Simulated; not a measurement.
# O6Be2Cd, HSE06: a self-consistent calculation at fixed positions

Program: an electronic-structure code (development build), plane waves with its own PAW datasets. The cell is a known structure type with other elements put in, at an estimated volume. It was generated, and needn't be a real material.

## Input

Lengths are in Å, energies in eV and positions fractional. Keys for the starting density, mixing and convergence are left out.

```yaml
crystal:
  lattice:
    - [1.740848, 3.015235, 0.0]
    - [-1.740848, 3.015235, 0.0]
    - [0.0, 0.0, 8.521333]
  atoms:
    - { symbol: O, position: [0.6667, 0.6666, 0.66] }
    - { symbol: O, position: [0.3333, 0.3334, 0.34] }
    - { symbol: O, position: [0.6667, 0.6666, 0.94] }
    - { symbol: O, position: [0.3333, 0.3334, 0.06] }
    - { symbol: Be, position: [0.6667, 0.6666, 0.357] }
    - { symbol: Be, position: [0.3333, 0.3334, 0.643] }
    - { symbol: O, position: [0.0, 0.0, 0.21] }
    - { symbol: O, position: [0.0, 0.0, 0.79] }
    - { symbol: Cd, position: [0.0, 0.0, 0.0] }
kpoints:
  mp_grid: { grid: [4, 4, 1], shift: [0, 0, 0] }
magnetization:
  spin_polarized: false
scf:
  occupations: { method: fermi_dirac }
hamiltonian:
  pseudopotentials: { kind: paw }
  xc: hse06
basis:
  ecutwfc: 420
```

## Result

The hybrid ran on the mesh above. Its free energy and density were then corrected to a 6×6×2 mesh, by adding the change that a PBE run showed between the two meshes.

- Free energy: -11821.9826 eV per cell, -1313.5536 eV per atom (its zero depends on the PAW datasets)
- Valence electrons: 60
- k-points at the start of the run: 7
- Spin: not polarised

Electrons near each atom are the smooth valence density's integral over a sphere (radii in Å: O 0.95, Be 1.31, Cd 1.40). The spheres may overlap, only waves up to 11 Å⁻¹ are summed, and the values aren't ionic charges.

| Atom | Electrons |
|---|---|
| O 1 | 5.47 |
| O 2 | 5.47 |
| O 3 | 5.54 |
| O 4 | 5.54 |
| Be 5 | 1.38 |
| Be 6 | 1.38 |
| O 7 | 5.57 |
| O 8 | 5.57 |
| Cd 9 | 20.40 |

Long-wave Fourier components of the smooth valence density, as its integral over the cell times exp(-iG·r), in electrons:

| h k l | d, Å | Re | Im |
|---|---|---|---|
| 0 0 1 | 8.521 | 24.2 | 0.00 |
| 0 0 2 | 4.261 | 9.50 | 0.00 |
| 0 1 0 | 3.015 | 12.9 | 0.00 |
| 1 0 0 | 3.015 | 12.9 | 0.00 |
| 1 1 0 | 3.015 | 12.9 | 0.00 |
| 0 1 1 | 2.842 | 4.88 | 0.00 |
| 0 1 -1 | 2.842 | 22.1 | 0.00 |
| 1 0 1 | 2.842 | 4.88 | 0.00 |
| 1 0 -1 | 2.842 | 22.1 | 0.00 |
| 1 1 1 | 2.842 | 22.1 | 0.00 |
| 1 1 -1 | 2.842 | 4.88 | 0.00 |
| 0 0 3 | 2.840 | 19.6 | 0.00 |
| 0 1 2 | 2.461 | 4.98 | 0.00 |
| 0 1 -2 | 2.461 | 2.45 | 0.00 |

This state isn't known to be the ground state.
